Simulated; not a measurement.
# Au4Br4, a composed functional: a self-consistent calculation at fixed positions

Program: an electronic-structure code (development build), plane waves with its own PAW datasets. The cell is strained, with displaced atoms. It was generated, and needn't be a real material.

## Input

Lengths are in Å, energies in eV and positions fractional. Keys for the starting density, mixing and convergence are left out.

```yaml
crystal:
  lattice:
    - [-3.55299, 3.553998, 4.741032]
    - [3.558877, -3.556721, 4.747491]
    - [3.551169, 3.5549, -4.743075]
  atoms:
    - { symbol: Au, position: [0.020011, 0.007707, 0.995934] }
    - { symbol: Au, position: [0.014324, 0.543895, 0.028377] }
    - { symbol: Au, position: [0.520722, 0.009694, 0.51621] }
    - { symbol: Au, position: [0.004025, 0.989028, 0.493513] }
    - { symbol: Br, position: [0.394932, 0.141135, 0.201195] }
    - { symbol: Br, position: [0.168398, 0.430796, 0.748034] }
    - { symbol: Br, position: [0.608648, 0.820462, 0.752641] }
    - { symbol: Br, position: [0.802964, 0.556256, 0.238014] }
kpoints:
  mp_grid: { grid: [3, 3, 4], shift: [0.5, 0.0, 0.0] }
magnetization:
  spin_polarized: false
scf:
  occupations: { method: fermi_dirac }
  lower_state_search: "off"
hamiltonian:
  pseudopotentials: { kind: paw }
  xc: { exchange: b88, correlation: lyp }
basis:
  ecutwfc: 420
```

## Result

- Free energy: -63883.8932 eV per cell, -7985.4867 eV per atom (its zero depends on the PAW datasets)
- Energy extrapolated to zero smearing: -63883.8932 eV per cell
- Valence electrons: 104
- k-points at the start of the run: 19
- Spin: not polarised

Electrons near each atom are the smooth valence density's integral over a sphere (radii in Å: Au 1.40, Br 1.40). The spheres may overlap, only waves up to 11 Å⁻¹ are summed, and the values aren't ionic charges.

| Atom | Electrons |
|---|---|
| Au 1 | 18.12 |
| Au 2 | 17.77 |
| Au 3 | 17.75 |
| Au 4 | 17.73 |
| Br 5 | 6.46 |
| Br 6 | 6.11 |
| Br 7 | 6.23 |
| Br 8 | 6.11 |

Long-wave Fourier components of the smooth valence density, as its integral over the cell times exp(-iG·r), in electrons:

| h k l | d, Å | Re | Im |
|---|---|---|---|
| 0 1 0 | 5.693 | 29.0 | 4.10 |
| 0 1 -1 | 5.691 | -27.2 | -0.98 |
| 1 0 0 | 5.688 | 28.7 | -1.32 |
| 1 0 -1 | 5.686 | 28.0 | -1.69 |
| 1 -1 0 | 5.028 | 0.97 | -4.66 |
| 0 0 1 | 5.026 | 1.75 | -1.18 |
| 1 1 -1 | 4.744 | 1.68 | -0.89 |
| 1 -1 -1 | 3.555 | 15.1 | -5.79 |
| 1 -1 1 | 3.554 | -14.4 | -3.13 |
| 0 2 -1 | 3.453 | 9.90 | -6.60 |
| 1 1 0 | 3.451 | -10.7 | 4.00 |
| 1 1 -2 | 3.449 | 10.5 | -4.24 |
| 2 0 -1 | 3.449 | -12.0 | -0.02 |
| 1 -2 0 | 3.017 | 24.9 | 1.80 |

This state isn't known to be the ground state.
